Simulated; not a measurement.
# V2F4, PBE +U with spin-orbit coupling: a self-consistent calculation at fixed positions

Program: an electronic-structure code (development build), plane waves with its own PAW datasets. The cell is a known structure type with other elements put in, at an estimated volume. It was generated, and needn't be a real material.

## Input

Lengths are in Å, energies in eV and positions fractional. Keys for the starting density, mixing and convergence are left out.

```yaml
crystal:
  lattice:
    - [4.9767132, 0.0, 0.0]
    - [0.0, 4.9767132, 0.0]
    - [0.0, 0.0, 3.27145077]
  atoms:
    - { symbol: V, position: [0.0, 0.0, 0.0] }
    - { symbol: V, position: [0.5, 0.5, 0.5] }
    - { symbol: F, position: [0.304, 0.304, 0.0] }
    - { symbol: F, position: [0.696, 0.696, 0.0] }
    - { symbol: F, position: [0.804, 0.196, 0.5] }
    - { symbol: F, position: [0.196, 0.804, 0.5] }
kpoints:
  mp_grid: { grid: [4, 4, 6], shift: [0.5, 0.5, 0.5] }
magnetization:
  noncollinear: true
  spin_orbit: true
scf:
  occupations: { method: fermi_dirac }
hamiltonian:
  pseudopotentials: { kind: paw_fr }
  xc: pbe
  hubbard:
    projectors: all-electron-ortho-atomic
    sites: [{ species: V, l: d, u_eff: 7.11 }]
basis:
  ecutwfc: 420
```

## Result

- Free energy: -9051.5729 eV per cell, -1508.5955 eV per atom (its zero depends on the PAW datasets)
- Energy extrapolated to zero smearing: -9051.4975 eV per cell
- Valence electrons: 54
- k-points at the start of the run: 9
- Spin: spinor wavefunctions, with every site's spin moment under 0.01 μB

Electrons near each atom are the smooth valence density's integral over a sphere (radii in Å: V 1.40, F 0.96). The spheres may overlap, only waves up to 11 Å⁻¹ are summed, and the values aren't ionic charges.

| Atom | Electrons |
|---|---|
| V 1 | 11.92 |
| V 2 | 11.92 |
| F 3 | 6.75 |
| F 4 | 6.75 |
| F 5 | 6.75 |
| F 6 | 6.75 |

Eigenvalues of the Hubbard occupation matrices (spin and orbital together):

- V 1 3d: 0.03 0.03 0.08 0.08 0.08 0.08 0.52 0.52 1.00 1.00
- V 2 3d: 0.03 0.03 0.08 0.08 0.08 0.08 0.52 0.52 1.00 1.00

Long-wave Fourier components of the smooth valence density, as its integral over the cell times exp(-iG·r), in electrons:

| h k l | d, Å | Re | Im |
|---|---|---|---|
| 1 1 0 | 3.519 | 20.8 | 0.00 |
| 1 -1 0 | 3.519 | 20.8 | 0.00 |
| 0 1 1 | 2.734 | 8.62 | 0.00 |
| 0 1 -1 | 2.734 | 8.62 | 0.00 |
| 1 0 1 | 2.734 | 8.62 | 0.00 |
| 1 0 -1 | 2.734 | 8.62 | 0.00 |
| 0 2 0 | 2.488 | -0.71 | 0.00 |
| 2 0 0 | 2.488 | -0.71 | 0.00 |
| 1 1 1 | 2.396 | -16.8 | 0.00 |
| 1 1 -1 | 2.396 | -16.8 | 0.00 |
| 1 -1 1 | 2.396 | 16.8 | 0.00 |
| 1 -1 -1 | 2.396 | 16.8 | 0.00 |
| 1 2 0 | 2.226 | 10.5 | 0.00 |
| 1 -2 0 | 2.226 | -10.5 | 0.00 |

A later search on this cell and these settings reached a state 1240 meV per atom lower, so the state above isn't the ground state.
